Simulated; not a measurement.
# Bi2K2F12, a composed functional: a self-consistent calculation at fixed positions

Program: an electronic-structure code (development build), plane waves with its own PAW datasets. The cell matches entry 1537394 of the Crystallography Open Database, at 0.970 times its volume per atom.

## Input

Lengths are in Å, energies in eV and positions fractional. Keys for the starting density, mixing and convergence are left out.

```yaml
crystal:
  lattice:
    - [5.195459, 0.0, 0.0]
    - [0.0, 5.195459, 0.0]
    - [0.0, 0.0, 9.969183]
  atoms:
    - { symbol: Bi, position: [0.0, 0.0, 0.25] }
    - { symbol: Bi, position: [0.0, 0.0, 0.75] }
    - { symbol: K, position: [0.5, 0.5, 0.0] }
    - { symbol: K, position: [0.5, 0.5, 0.5] }
    - { symbol: F, position: [0.29, 0.71, 0.25] }
    - { symbol: F, position: [0.71, 0.71, 0.75] }
    - { symbol: F, position: [0.71, 0.29, 0.25] }
    - { symbol: F, position: [0.29, 0.29, 0.75] }
    - { symbol: F, position: [0.28, 0.13, 0.11] }
    - { symbol: F, position: [0.13, 0.72, 0.89] }
    - { symbol: F, position: [0.72, 0.87, 0.11] }
    - { symbol: F, position: [0.87, 0.28, 0.89] }
    - { symbol: F, position: [0.72, 0.13, 0.61] }
    - { symbol: F, position: [0.87, 0.72, 0.39] }
    - { symbol: F, position: [0.28, 0.87, 0.61] }
    - { symbol: F, position: [0.13, 0.28, 0.39] }
kpoints:
  mp_grid: { grid: [4, 4, 2], shift: [0.5, 0.5, 0.5] }
magnetization:
  spin_polarized: false
scf:
  occupations: { method: fermi_dirac }
  lower_state_search: "off"
hamiltonian:
  pseudopotentials: { kind: paw }
  xc: { exchange: r2scan, correlation: pbesol }
basis:
  ecutwfc: 500
```

## Result

- Free energy: -37679.1285 eV per cell, -2354.9455 eV per atom (its zero depends on the PAW datasets)
- Energy extrapolated to zero smearing: -37679.1284 eV per cell
- Valence electrons: 132
- k-points at the start of the run: 3
- Spin: not polarised

Electrons near each atom are the smooth valence density's integral over a sphere (radii in Å: Bi 1.40, K 1.40, F 0.96). The spheres may overlap, only waves up to 11 Å⁻¹ are summed, and the values aren't ionic charges.

| Atom | Electrons |
|---|---|
| Bi 1 | 12.62 |
| Bi 2 | 12.62 |
| K 3 | 7.87 |
| K 4 | 7.87 |
| F 5 | 6.67 |
| F 6 | 6.67 |
| F 7 | 6.67 |
| F 8 | 6.67 |
| F 9 | 6.68 |
| F 10 | 6.68 |
| F 11 | 6.68 |
| F 12 | 6.68 |
| F 13 | 6.68 |
| F 14 | 6.68 |
| F 15 | 6.68 |
| F 16 | 6.68 |

Long-wave Fourier components of the smooth valence density, as its integral over the cell times exp(-iG·r), in electrons:

| h k l | d, Å | Re | Im |
|---|---|---|---|
| 0 1 0 | 5.196 | 14.8 | 0.00 |
| 1 0 0 | 5.196 | 14.8 | 0.00 |
| 0 0 2 | 4.985 | -24.4 | 0.00 |
| 1 1 0 | 3.674 | 25.4 | 0.00 |
| 1 -1 0 | 3.674 | 25.4 | 0.00 |
| 0 1 2 | 3.597 | -21.5 | -20.5 |
| 0 1 -2 | 3.597 | -21.5 | 20.5 |
| 1 0 2 | 3.597 | -21.5 | 20.5 |
| 1 0 -2 | 3.597 | -21.5 | -20.5 |
| 1 1 1 | 3.447 | 0.00 | -0.58 |
| 1 1 -1 | 3.447 | 0.00 | 0.58 |
| 1 -1 1 | 3.447 | 0.00 | 0.58 |
| 1 -1 -1 | 3.447 | 0.00 | -0.58 |
| 1 1 2 | 2.957 | -7.41 | 0.00 |

This state isn't known to be the ground state.
